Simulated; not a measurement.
# Ce4C8, PBE: a self-consistent calculation at fixed positions

Program: an electronic-structure code (development build), plane waves with its own PAW datasets. The cell is a slab in vacuum. It was generated, and needn't be a real material.

## Input

Lengths are in Å, energies in eV and positions fractional. Keys for the starting density, mixing and convergence are left out.

```yaml
crystal:
  lattice:
    - [4.356198, 0.0, 0.0]
    - [1.886454, 3.45118, 0.0]
    - [0.0, 0.0, 26.691962]
  atoms:
    - { symbol: Ce, position: [0.917179, 0.942179, 0.023955] }
    - { symbol: Ce, position: [0.408409, 0.72331, 0.155445] }
    - { symbol: Ce, position: [0.919355, 0.477902, 0.283664] }
    - { symbol: Ce, position: [0.369332, 0.281717, 0.418077] }
    - { symbol: C, position: [0.287101, 0.276969, 0.074541] }
    - { symbol: C, position: [0.779937, 0.022358, 0.205372] }
    - { symbol: C, position: [0.294345, 0.778147, 0.338855] }
    - { symbol: C, position: [0.773587, 0.571672, 0.46426] }
    - { symbol: C, position: [0.00384, 0.411522, 0.106073] }
    - { symbol: C, position: [0.48615, 0.179883, 0.234892] }
    - { symbol: C, position: [0.980487, 0.946102, 0.36191] }
    - { symbol: C, position: [0.484261, 0.721471, 0.493513] }
kpoints:
  mp_grid: { grid: [5, 5, 1], shift: [0.5, 0.0, 0.0] }
magnetization:
  spin_polarized: false
scf:
  occupations: { method: fermi_dirac }
  lower_state_search: "off"
hamiltonian:
  pseudopotentials: { kind: paw }
  xc: pbe
basis:
  ecutwfc: 420
```

## Result

- Free energy: -28306.3146 eV per cell, -2358.8596 eV per atom (its zero depends on the PAW datasets)
- Energy extrapolated to zero smearing: -28305.8696 eV per cell
- Valence electrons: 80
- k-points at the start of the run: 13
- Spin: not polarised

Electrons near each atom are the smooth valence density's integral over a sphere (radii in Å: Ce 1.40, C 1.06). The spheres may overlap, only waves up to 11 Å⁻¹ are summed, and the values aren't ionic charges.

| Atom | Electrons |
|---|---|
| Ce 1 | 9.24 |
| Ce 2 | 9.22 |
| Ce 3 | 9.23 |
| Ce 4 | 9.18 |
| C 5 | 3.98 |
| C 6 | 3.99 |
| C 7 | 4.02 |
| C 8 | 4.00 |
| C 9 | 3.98 |
| C 10 | 4.01 |
| C 11 | 4.02 |
| C 12 | 3.83 |

Long-wave Fourier components of the smooth valence density, as its integral over the cell times exp(-iG·r), in electrons:

| h k l | d, Å | Re | Im |
|---|---|---|---|
| 0 0 1 | 26.692 | 1.09 | -48.4 |
| 0 0 2 | 13.346 | 3.23 | -0.08 |
| 0 0 3 | 8.897 | 0.51 | -15.0 |
| 0 0 4 | 6.673 | 3.62 | 1.11 |
| 0 0 5 | 5.338 | 1.81 | -8.99 |
| 0 0 6 | 4.449 | 2.72 | 1.34 |
| 1 0 0 | 3.822 | 0.92 | -1.98 |
| 0 0 7 | 3.813 | 5.58 | -6.34 |
| 1 0 1 | 3.784 | 5.49 | 1.13 |
| 1 0 -1 | 3.784 | 9.20 | 1.82 |
| 1 0 2 | 3.675 | 0.52 | 0.50 |
| 1 0 -2 | 3.675 | -0.42 | -2.90 |
| 1 1 0 | 3.542 | -1.73 | 1.16 |
| 1 0 3 | 3.512 | 6.76 | 2.34 |

This state isn't known to be the ground state.
